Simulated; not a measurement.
# Rh4Te8, a composed functional: a self-consistent calculation at fixed positions

Program: an electronic-structure code (development build), plane waves with its own PAW datasets. The cell is a known structure type with other elements put in, at an estimated volume. It was generated, and needn't be a real material.

## Input

Lengths are in Å, energies in eV and positions fractional. Keys for the starting density, mixing and convergence are left out.

```yaml
crystal:
  lattice:
    - [6.445565, 0.0, 0.0]
    - [0.0, 6.445565, 0.0]
    - [0.0, 0.0, 6.445565]
  atoms:
    - { symbol: Rh, position: [0.0, 0.0, 0.0] }
    - { symbol: Rh, position: [0.5, 0.0, 0.5] }
    - { symbol: Rh, position: [0.5, 0.5, 0.0] }
    - { symbol: Rh, position: [0.0, 0.5, 0.5] }
    - { symbol: Te, position: [0.384, 0.384, 0.384] }
    - { symbol: Te, position: [0.116, 0.616, 0.884] }
    - { symbol: Te, position: [0.884, 0.116, 0.616] }
    - { symbol: Te, position: [0.616, 0.884, 0.116] }
    - { symbol: Te, position: [0.616, 0.616, 0.616] }
    - { symbol: Te, position: [0.884, 0.384, 0.116] }
    - { symbol: Te, position: [0.116, 0.884, 0.384] }
    - { symbol: Te, position: [0.384, 0.116, 0.884] }
kpoints:
  mp_grid: { grid: [3, 3, 3], shift: [0.0, 0.0, 0.0] }
magnetization:
  spin_polarized: false
scf:
  occupations: { method: fermi_dirac }
  lower_state_search: "off"
hamiltonian:
  pseudopotentials: { kind: paw }
  xc: { exchange: b88, correlation: none }
basis:
  ecutwfc: 420
```

## Result

- Free energy: -80814.7332 eV per cell, -6734.5611 eV per atom (its zero depends on the PAW datasets)
- Energy extrapolated to zero smearing: -80814.6217 eV per cell
- Valence electrons: 196
- k-points at the start of the run: 4
- Spin: not polarised

Electrons near each atom are the smooth valence density's integral over a sphere (radii in Å: Rh 1.40, Te 1.40). The spheres may overlap, only waves up to 11 Å⁻¹ are summed, and the values aren't ionic charges.

| Atom | Electrons |
|---|---|
| Rh 1 | 16.37 |
| Rh 2 | 16.37 |
| Rh 3 | 16.37 |
| Rh 4 | 16.37 |
| Te 5 | 14.27 |
| Te 6 | 14.27 |
| Te 7 | 14.27 |
| Te 8 | 14.27 |
| Te 9 | 14.27 |
| Te 10 | 14.27 |
| Te 11 | 14.27 |
| Te 12 | 14.27 |

Long-wave Fourier components of the smooth valence density, as its integral over the cell times exp(-iG·r), in electrons:

| h k l | d, Å | Re | Im |
|---|---|---|---|
| 1 1 1 | 3.721 | 13.5 | 0.00 |
| 1 1 -1 | 3.721 | 13.5 | 0.00 |
| 1 -1 1 | 3.721 | 13.5 | 0.00 |
| 1 -1 -1 | 3.721 | 13.5 | 0.00 |
| 0 0 2 | 3.223 | 54.5 | 0.00 |
| 0 2 0 | 3.223 | 54.5 | 0.00 |
| 2 0 0 | 3.223 | 54.5 | 0.00 |
| 0 2 1 | 2.882 | 47.9 | 0.00 |
| 0 2 -1 | 2.882 | -47.9 | 0.00 |
| 1 0 2 | 2.882 | 47.9 | 0.00 |
| 1 0 -2 | 2.882 | -47.9 | 0.00 |
| 2 1 0 | 2.882 | 47.9 | 0.00 |
| 2 -1 0 | 2.882 | -47.9 | 0.00 |
| 1 1 2 | 2.631 | -32.8 | 0.00 |

This state isn't known to be the ground state.
